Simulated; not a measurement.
# Pt8As, r2SCAN: a self-consistent calculation at fixed positions

Program: an electronic-structure code (development build), plane waves with its own PAW datasets. The system is an isolated atom, molecule or cluster in a periodic box.

## Input

Lengths are in Å, energies in eV and positions fractional. Keys for the starting density, mixing and convergence are left out.

```yaml
crystal:
  lattice:
    - [11.563816, 0.0, 0.0]
    - [0.0, 11.563816, 0.0]
    - [0.0, 0.0, 11.563816]
  atoms:
    - { symbol: Pt, position: [0.330508275, 0.5, 0.365071084] }
    - { symbol: Pt, position: [0.330508275, 0.5, 0.634928916] }
    - { symbol: Pt, position: [0.5, 0.330508275, 0.365071084] }
    - { symbol: Pt, position: [0.5, 0.330508275, 0.634928916] }
    - { symbol: Pt, position: [0.5, 0.669491725, 0.365071084] }
    - { symbol: Pt, position: [0.669491725, 0.5, 0.365071084] }
    - { symbol: Pt, position: [0.5, 0.669491725, 0.634928916] }
    - { symbol: Pt, position: [0.669491725, 0.5, 0.634928916] }
    - { symbol: As, position: [0.5, 0.5, 0.5] }
kpoints:
  mp_grid: { grid: [1, 1, 1], shift: [0.0, 0.0, 0.0] }
magnetization:
  spin_polarized: true
scf:
  occupations: { method: fermi_dirac, width: 0.0167 }
hamiltonian:
  pseudopotentials: { kind: paw }
  xc: r2scan
basis:
  ecutwfc: 500
```

## Result

- Free energy: -105138.5047 eV per cell, -11682.0561 eV per atom (its zero depends on the PAW datasets)
- Energy extrapolated to zero smearing: -105138.5046 eV per cell
- Valence electrons: 159
- k-points at the start of the run: 1
- Spin: collinear
- Total spin moment of the cell: about 5.0 μB

Electrons near each atom are the smooth valence density's integral over a sphere (radii in Å: Pt 1.40, As 1.40). The spheres may overlap, only waves up to 11 Å⁻¹ are summed, and the values aren't ionic charges. The spin moments are the program's own, from other spheres that don't overlap.

| Atom | Electrons | Spin moment, μB |
|---|---|---|
| Pt 1 | 16.73 | 0.43 |
| Pt 2 | 16.73 | 0.43 |
| Pt 3 | 16.73 | 0.43 |
| Pt 4 | 16.73 | 0.43 |
| Pt 5 | 16.73 | 0.43 |
| Pt 6 | 16.73 | 0.43 |
| Pt 7 | 16.73 | 0.43 |
| Pt 8 | 16.73 | 0.43 |
| As 9 | 14.58 | 0.09 |

Long-wave Fourier components of the smooth valence density, as its integral over the cell times exp(-iG·r), in electrons:

| h k l | d, Å | Re | Im |
|---|---|---|---|
| 0 0 1 | 11.564 | -106 | 0.00 |
| 0 1 0 | 11.564 | -118 | 0.00 |
| 1 0 0 | 11.564 | -118 | 0.00 |
| 0 1 1 | 8.177 | 79.7 | 0.00 |
| 0 1 -1 | 8.177 | 79.7 | 0.00 |
| 1 0 1 | 8.177 | 79.7 | 0.00 |
| 1 0 -1 | 8.177 | 79.7 | 0.00 |
| 1 1 0 | 8.177 | 79.1 | 0.00 |
| 1 -1 0 | 8.177 | 79.1 | 0.00 |
| 1 1 1 | 6.676 | -55.0 | 0.00 |
| 1 1 -1 | 6.676 | -55.0 | 0.00 |
| 1 -1 1 | 6.676 | -55.0 | 0.00 |
| 1 -1 -1 | 6.676 | -55.0 | 0.00 |
| 0 0 2 | 5.782 | -1.98 | 0.00 |

This state isn't known to be the ground state.
